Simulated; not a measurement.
# Sn2Pd4Sc2SbCdAg, r2SCAN: a self-consistent calculation at fixed positions

Program: an electronic-structure code (development build), plane waves with its own PAW datasets. The cell is a stack of two films. It was generated, and needn't be a real material.

## Input

Lengths are in Å, energies in eV and positions fractional. Keys for the starting density, mixing and convergence are left out.

```yaml
crystal:
  lattice:
    - [4.568063, 0.02584, -0.030589]
    - [2.261653, -3.882127, -0.009421]
    - [-0.081129, -0.017988, 11.990267]
  atoms:
    - { symbol: Sn, position: [0.534411, 0.902788, 0.196653] }
    - { symbol: Sn, position: [0.233629, 0.593379, 0.527005] }
    - { symbol: Pd, position: [0.855222, 0.279136, 0.122412], spin: 1.0 }
    - { symbol: Pd, position: [0.565167, 0.935944, 0.444725], spin: 1.0 }
    - { symbol: Pd, position: [0.221232, 0.556942, 0.280149], spin: 1.0 }
    - { symbol: Pd, position: [0.913842, 0.241254, 0.595324], spin: 1.0 }
    - { symbol: Sc, position: [0.219623, 0.554703, 0.037955] }
    - { symbol: Sc, position: [0.894918, 0.218324, 0.370973] }
    - { symbol: Sb, position: [0.294435, 0.308044, 0.754381] }
    - { symbol: Cd, position: [0.89584, 0.006028, 0.886841] }
    - { symbol: Ag, position: [0.608429, 0.653225, 0.812746] }
kpoints:
  mp_grid: { grid: [5, 5, 2], shift: [0.5, 0.0, 0.0] }
magnetization:
  spin_polarized: true
scf:
  occupations: { method: methfessel_paxton, width: 0.2712 }
hamiltonian:
  pseudopotentials: { kind: paw }
  xc: r2scan
basis:
  ecutwfc: 500
```

## Result

- Free energy: -66677.2785 eV per cell, -6061.5708 eV per atom (its zero depends on the PAW datasets)
- Energy extrapolated to zero smearing: -66677.2819 eV per cell
- Valence electrons: 176
- k-points at the start of the run: 26
- Spin: collinear, with every site's spin moment under 0.01 μB

Electrons near each atom are the smooth valence density's integral over a sphere (radii in Å: Sn 1.40, Pd 1.40, Sc 1.40, Sb 1.40, Cd 1.40, Ag 1.40). The spheres may overlap, only waves up to 11 Å⁻¹ are summed, and the values aren't ionic charges.

| Atom | Electrons |
|---|---|
| Sn 1 | 12.39 |
| Sn 2 | 12.37 |
| Pd 3 | 17.44 |
| Pd 4 | 17.40 |
| Pd 5 | 17.41 |
| Pd 6 | 17.39 |
| Sc 7 | 9.51 |
| Sc 8 | 9.62 |
| Sb 9 | 13.26 |
| Cd 10 | 18.95 |
| Ag 11 | 18.29 |

Long-wave Fourier components of the smooth valence density, as its integral over the cell times exp(-iG·r), in electrons:

| h k l | d, Å | Re | Im |
|---|---|---|---|
| 0 0 1 | 11.989 | -5.27 | -1.85 |
| 0 0 2 | 5.995 | -8.67 | 9.20 |
| 0 0 3 | 3.997 | -34.4 | -0.02 |
| 1 0 0 | 3.960 | 6.96 | 8.03 |
| 1 1 0 | 3.921 | 11.0 | 0.08 |
| 0 1 0 | 3.895 | -4.35 | -9.32 |
| 1 0 -1 | 3.775 | 12.8 | 7.87 |
| 1 0 1 | 3.745 | -1.39 | 11.4 |
| 1 1 -1 | 3.738 | 4.16 | -2.44 |
| 1 1 1 | 3.716 | 18.1 | 5.41 |
| 0 1 1 | 3.707 | 2.84 | 4.35 |
| 0 1 -1 | 3.701 | -4.22 | 2.77 |
| 1 0 -2 | 3.324 | 19.4 | 17.6 |
| 1 1 -2 | 3.296 | 26.8 | 8.87 |

This state isn't known to be the ground state.
